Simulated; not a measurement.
# W4Te8, a composed functional: a self-consistent calculation at fixed positions

Program: an electronic-structure code (development build), plane waves with its own PAW datasets. The cell is strained, with displaced atoms. It was generated, and needn't be a real material.

## Input

Lengths are in Å, energies in eV and positions fractional. Keys for the starting density, mixing and convergence are left out.

```yaml
crystal:
  lattice:
    - [6.253519, 0.018876, -0.067077]
    - [0.010504, 3.452064, -0.035508]
    - [-0.150235, -0.142905, 14.110204]
  atoms:
    - { symbol: W, position: [0.536523, 0.997961, 0.007252] }
    - { symbol: W, position: [0.459075, 0.526011, 0.487477] }
    - { symbol: W, position: [0.8975, 0.529019, 0.997052] }
    - { symbol: W, position: [0.078444, 0.954742, 0.501258] }
    - { symbol: Te, position: [0.277772, 0.453971, 0.088165] }
    - { symbol: Te, position: [0.704348, 0.032659, 0.591164] }
    - { symbol: Te, position: [0.363188, 0.006242, 0.345087] }
    - { symbol: Te, position: [0.640301, 0.489095, 0.849747] }
    - { symbol: Te, position: [0.838387, 0.549256, 0.384171] }
    - { symbol: Te, position: [0.151697, 0.981111, 0.887641] }
    - { symbol: Te, position: [0.800324, 0.001589, 0.140432] }
    - { symbol: Te, position: [0.208784, 0.492969, 0.639845] }
kpoints:
  mp_grid: { grid: [3, 5, 2], shift: [0.5, 0.0, 0.0] }
magnetization:
  spin_polarized: false
scf:
  occupations: { method: fermi_dirac }
  lower_state_search: "off"
hamiltonian:
  pseudopotentials: { kind: paw }
  xc:
    exchange: { pbe: { weight: 1.0, kappa: 1.074, mu: 0.2688 } }
    correlation: { pbe: { weight: 1.0, beta: 0.057 } }
basis:
  ecutwfc: 420
```

## Result

- Free energy: -98148.3305 eV per cell, -8179.0275 eV per atom (its zero depends on the PAW datasets)
- Energy extrapolated to zero smearing: -98148.2551 eV per cell
- Valence electrons: 184
- k-points at the start of the run: 16
- Spin: not polarised

Electrons near each atom are the smooth valence density's integral over a sphere (radii in Å: W 1.40, Te 1.40). The spheres may overlap, only waves up to 11 Å⁻¹ are summed, and the values aren't ionic charges.

| Atom | Electrons |
|---|---|
| W 1 | 12.65 |
| W 2 | 12.55 |
| W 3 | 12.59 |
| W 4 | 12.50 |
| Te 5 | 14.37 |
| Te 6 | 14.30 |
| Te 7 | 14.22 |
| Te 8 | 14.19 |
| Te 9 | 14.23 |
| Te 10 | 14.17 |
| Te 11 | 14.36 |
| Te 12 | 14.26 |

Long-wave Fourier components of the smooth valence density, as its integral over the cell times exp(-iG·r), in electrons:

| h k l | d, Å | Re | Im |
|---|---|---|---|
| 0 0 1 | 14.106 | 0.73 | -1.63 |
| 0 0 2 | 7.053 | 50.1 | 2.36 |
| 1 0 0 | 6.252 | -4.08 | 1.29 |
| 1 0 -1 | 5.762 | -2.40 | 6.26 |
| 1 0 1 | 5.671 | 4.77 | 7.98 |
| 1 0 -2 | 4.729 | 1.81 | 4.29 |
| 0 0 3 | 4.702 | 1.80 | -1.52 |
| 1 0 2 | 4.630 | 0.18 | -3.08 |
| 1 0 -3 | 3.797 | -1.45 | -10.8 |
| 1 0 3 | 3.720 | -2.80 | -5.55 |
| 0 0 4 | 3.526 | -36.1 | -15.0 |
| 0 1 0 | 3.451 | 0.57 | 3.08 |
| 0 1 -1 | 3.368 | -1.60 | 4.46 |
| 0 1 1 | 3.337 | 1.32 | -12.8 |

This state isn't known to be the ground state.
